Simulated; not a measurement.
# Li2Be2B2O6, r2SCAN: a self-consistent calculation at fixed positions

Program: an electronic-structure code (development build), plane waves with its own PAW datasets. The cell is strained, with displaced atoms. It was generated, and needn't be a real material.

## Input

Lengths are in Å, energies in eV and positions fractional. Keys for the starting density, mixing and convergence are left out.

```yaml
crystal:
  lattice:
    - [4.637775, 0.099415, 0.147963]
    - [2.364264, 4.075981, 0.008242]
    - [2.0299, 1.419771, 5.387252]
  atoms:
    - { symbol: Li, position: [0.736626, 0.13055, 0.163993] }
    - { symbol: Li, position: [0.258314, 0.867545, 0.838612] }
    - { symbol: Be, position: [0.364799, 0.727471, 0.341259] }
    - { symbol: Be, position: [0.638212, 0.272839, 0.659258] }
    - { symbol: B, position: [0.074376, 0.405647, 0.264068] }
    - { symbol: B, position: [0.932707, 0.599488, 0.730829] }
    - { symbol: O, position: [0.12805, 0.688852, 0.208807] }
    - { symbol: O, position: [0.871848, 0.31783, 0.785109] }
    - { symbol: O, position: [0.328842, 0.095504, 0.26025] }
    - { symbol: O, position: [0.662721, 0.905272, 0.739843] }
    - { symbol: O, position: [0.257861, 0.574356, 0.65659] }
    - { symbol: O, position: [0.73762, 0.420721, 0.337171] }
kpoints:
  mp_grid: { grid: [5, 5, 4], shift: [0.0, 0.5, 0.0] }
magnetization:
  spin_polarized: false
scf:
  occupations: { method: fermi_dirac, width: 0.0121 }
  lower_state_search: "off"
hamiltonian:
  pseudopotentials: { kind: paw }
  xc: r2scan
basis:
  ecutwfc: 500
```

## Result

- Free energy: -4337.8941 eV per cell, -361.4912 eV per atom (its zero depends on the PAW datasets)
- Energy extrapolated to zero smearing: -4337.8941 eV per cell
- Valence electrons: 52
- k-points at the start of the run: 51
- Spin: not polarised

Electrons near each atom are the smooth valence density's integral over a sphere (radii in Å: Li 1.40, Be 1.31, B 1.15, O 0.95). The spheres may overlap, only waves up to 11 Å⁻¹ are summed, and the values aren't ionic charges.

| Atom | Electrons |
|---|---|
| Li 1 | 3.81 |
| Li 2 | 3.80 |
| Be 3 | 4.68 |
| Be 4 | 4.55 |
| B 5 | 5.38 |
| B 6 | 5.54 |
| O 7 | 5.97 |
| O 8 | 5.96 |
| O 9 | 6.05 |
| O 10 | 6.04 |
| O 11 | 6.07 |
| O 12 | 6.02 |

Long-wave Fourier components of the smooth valence density, as its integral over the cell times exp(-iG·r), in electrons:

| h k l | d, Å | Re | Im |
|---|---|---|---|
| 0 0 1 | 5.342 | -3.31 | -0.09 |
| 1 1 1 | 3.924 | -1.48 | -0.55 |
| 0 1 0 | 3.914 | -4.52 | -0.02 |
| 1 0 0 | 3.862 | 2.76 | -0.18 |
| 1 1 0 | 3.673 | 1.25 | 0.00 |
| 0 1 1 | 3.581 | 1.46 | 0.04 |
| 1 0 1 | 3.531 | -3.51 | 0.02 |
| 0 1 -1 | 2.855 | 7.83 | 0.32 |
| 1 0 -1 | 2.840 | 6.67 | -0.01 |
| 1 1 2 | 2.819 | 17.4 | 0.54 |
| 0 0 2 | 2.671 | -23.3 | -0.47 |
| 1 1 -1 | 2.553 | 0.65 | 0.34 |
| 0 1 2 | 2.494 | 4.25 | 0.54 |
| 1 0 2 | 2.474 | -7.33 | -0.56 |

This state isn't known to be the ground state.
